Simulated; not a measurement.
# Fe2O2Br2, LDA +U: a self-consistent calculation at fixed positions

Program: an electronic-structure code (development build), plane waves with its own PAW datasets. The cell is a known structure type with other elements put in, at an estimated volume. It was generated, and needn't be a real material.

## Input

Lengths are in Å, energies in eV and positions fractional. Keys for the starting density, mixing and convergence are left out.

```yaml
crystal:
  lattice:
    - [3.87388, 0.0, 0.0]
    - [0.0, 3.241103, 0.0]
    - [0.0, 0.0, 8.383545]
  atoms:
    - { symbol: Fe, position: [0.25, 0.25, 0.102], spin: 4, spin_axis: [0.44721, 0.0, 0.89443] }
    - { symbol: Fe, position: [0.75, 0.75, 0.898], spin: 4, spin_axis: [0.44721, 0.0, -0.89443] }
    - { symbol: O, position: [0.25, 0.75, 0.965] }
    - { symbol: O, position: [0.75, 0.25, 0.035] }
    - { symbol: Br, position: [0.25, 0.75, 0.32] }
    - { symbol: Br, position: [0.75, 0.25, 0.68] }
kpoints:
  mp_grid: { grid: [5, 6, 2], shift: [0.5, 0.0, 0.5] }
magnetization:
  noncollinear: true
  spin_orbit: false
scf:
  occupations: { method: cold, width: 0.0542 }
hamiltonian:
  pseudopotentials: { kind: paw }
  xc: lda
  hubbard:
    projectors: all-electron-ortho-atomic
    sites: [{ species: Fe, l: d, u_eff: 2.66 }]
basis:
  ecutwfc: 420
```

## Result

- Free energy: -15334.9046 eV per cell, -2555.8174 eV per atom (its zero depends on the PAW datasets)
- Energy extrapolated to zero smearing: -15334.9046 eV per cell
- Valence electrons: 58
- k-points at the start of the run: 16
- Spin: spinor wavefunctions
- Total spin moment of the cell: about (0.0, 0.0, 0.0) μB

Electrons near each atom are the smooth valence density's integral over a sphere (radii in Å: Fe 1.40, O 0.95, Br 1.40). The spheres may overlap, only waves up to 11 Å⁻¹ are summed, and the values aren't ionic charges. The spin moments are the program's own, under a smooth weight round each atom that overlaps its neighbours', so an atom can show some of a neighbour's spin and they needn't add up to the total.

| Atom | Electrons | Spin moment (x, y, z), μB |
|---|---|---|
| Fe 1 | 15.82 | 0.00, 0.00, 3.77 |
| Fe 2 | 15.82 | 0.00, 0.00, -3.77 |
| O 3 | 5.72 | 0.00, 0.00, 0.06 |
| O 4 | 5.72 | 0.00, 0.00, -0.06 |
| Br 5 | 6.12 | 0.00, 0.00, 0.22 |
| Br 6 | 6.12 | 0.00, 0.00, -0.22 |

Eigenvalues of the Hubbard occupation matrices (spin and orbital together):

- Fe 1 3d: 0.14 0.14 0.14 0.27 0.35 0.98 0.99 1.00 1.00 1.00
- Fe 2 3d: 0.14 0.14 0.14 0.27 0.35 0.98 0.99 1.00 1.00 1.00

Long-wave Fourier components of the smooth valence density, as its integral over the cell times exp(-iG·r), in electrons:

| h k l | d, Å | Re | Im |
|---|---|---|---|
| 0 0 1 | 8.383 | 30.1 | 0.00 |
| 0 0 2 | 4.192 | 11.0 | 0.00 |
| 1 0 1 | 3.517 | -18.9 | 0.00 |
| 1 0 -1 | 3.517 | 18.9 | 0.00 |
| 0 1 1 | 3.023 | -10.1 | 0.00 |
| 0 1 -1 | 3.023 | 10.1 | 0.00 |
| 1 0 2 | 2.845 | -13.3 | 0.00 |
| 1 0 -2 | 2.845 | 13.3 | 0.00 |
| 0 0 3 | 2.795 | 4.05 | 0.00 |
| 0 1 2 | 2.564 | -26.0 | 0.00 |
| 0 1 -2 | 2.564 | 26.0 | 0.00 |
| 1 1 0 | 2.486 | -8.49 | 0.00 |
| 1 -1 0 | 2.486 | 8.49 | 0.00 |
| 1 1 1 | 2.383 | -9.60 | 0.00 |

This state isn't known to be the ground state.
